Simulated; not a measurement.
# WTe, r2SCAN: a self-consistent calculation at fixed positions

Program: an electronic-structure code (development build), plane waves with its own PAW datasets. The cell is a known structure type with other elements put in, then strained and with its atoms displaced. It was generated, and needn't be a real material.

## Input

Lengths are in Å, energies in eV and positions fractional. Keys for the starting density, mixing and convergence are left out.

```yaml
crystal:
  lattice:
    - [0.00171, 3.000188, 2.997328]
    - [3.019912, -0.011165, 3.010203]
    - [3.019394, 3.012546, -0.010647]
  atoms:
    - { symbol: W, position: [0.980798, 0.025809, 0.019904] }
    - { symbol: Te, position: [0.249981, 0.225331, 0.289502] }
kpoints:
  mp_grid: { grid: [5, 5, 5], shift: [0.0, 0.0, 0.0] }
magnetization:
  spin_polarized: false
scf:
  occupations: { method: fermi_dirac }
  lower_state_search: "off"
hamiltonian:
  pseudopotentials: { kind: paw }
  xc: r2scan
basis:
  ecutwfc: 500
```

## Result

- Free energy: -17388.9515 eV per cell, -8694.4757 eV per atom (its zero depends on the PAW datasets)
- Energy extrapolated to zero smearing: -17388.8932 eV per cell
- Valence electrons: 30
- k-points at the start of the run: 63
- Spin: not polarised

Electrons near each atom are the smooth valence density's integral over a sphere (radii in Å: W 1.40, Te 1.40). The spheres may overlap, only waves up to 11 Å⁻¹ are summed, and the values aren't ionic charges.

| Atom | Electrons |
|---|---|
| W 1 | 12.50 |
| Te 2 | 14.47 |

Long-wave Fourier components of the smooth valence density, as its integral over the cell times exp(-iG·r), in electrons:

| h k l | d, Å | Re | Im |
|---|---|---|---|
| 0 1 0 | 3.489 | 10.1 | -11.8 |
| 0 0 1 | 3.488 | 5.88 | -11.3 |
| 1 1 1 | 3.472 | 9.36 | 9.05 |
| 1 0 0 | 3.469 | 8.43 | -9.48 |
| 0 1 1 | 3.019 | -2.26 | -1.25 |
| 1 0 1 | 3.012 | -1.70 | 2.30 |
| 1 1 0 | 3.009 | -1.88 | -1.78 |
| 0 1 -1 | 2.137 | 10.5 | 2.41 |
| 1 1 2 | 2.133 | 10.4 | -3.45 |
| 1 2 1 | 2.132 | 10.8 | -1.04 |
| 1 -1 0 | 2.132 | 10.8 | 0.24 |
| 1 0 -1 | 2.130 | 10.6 | 2.67 |
| 2 1 1 | 2.120 | 10.8 | -0.80 |
| 0 2 1 | 1.821 | 2.56 | 3.74 |

This state isn't known to be the ground state.
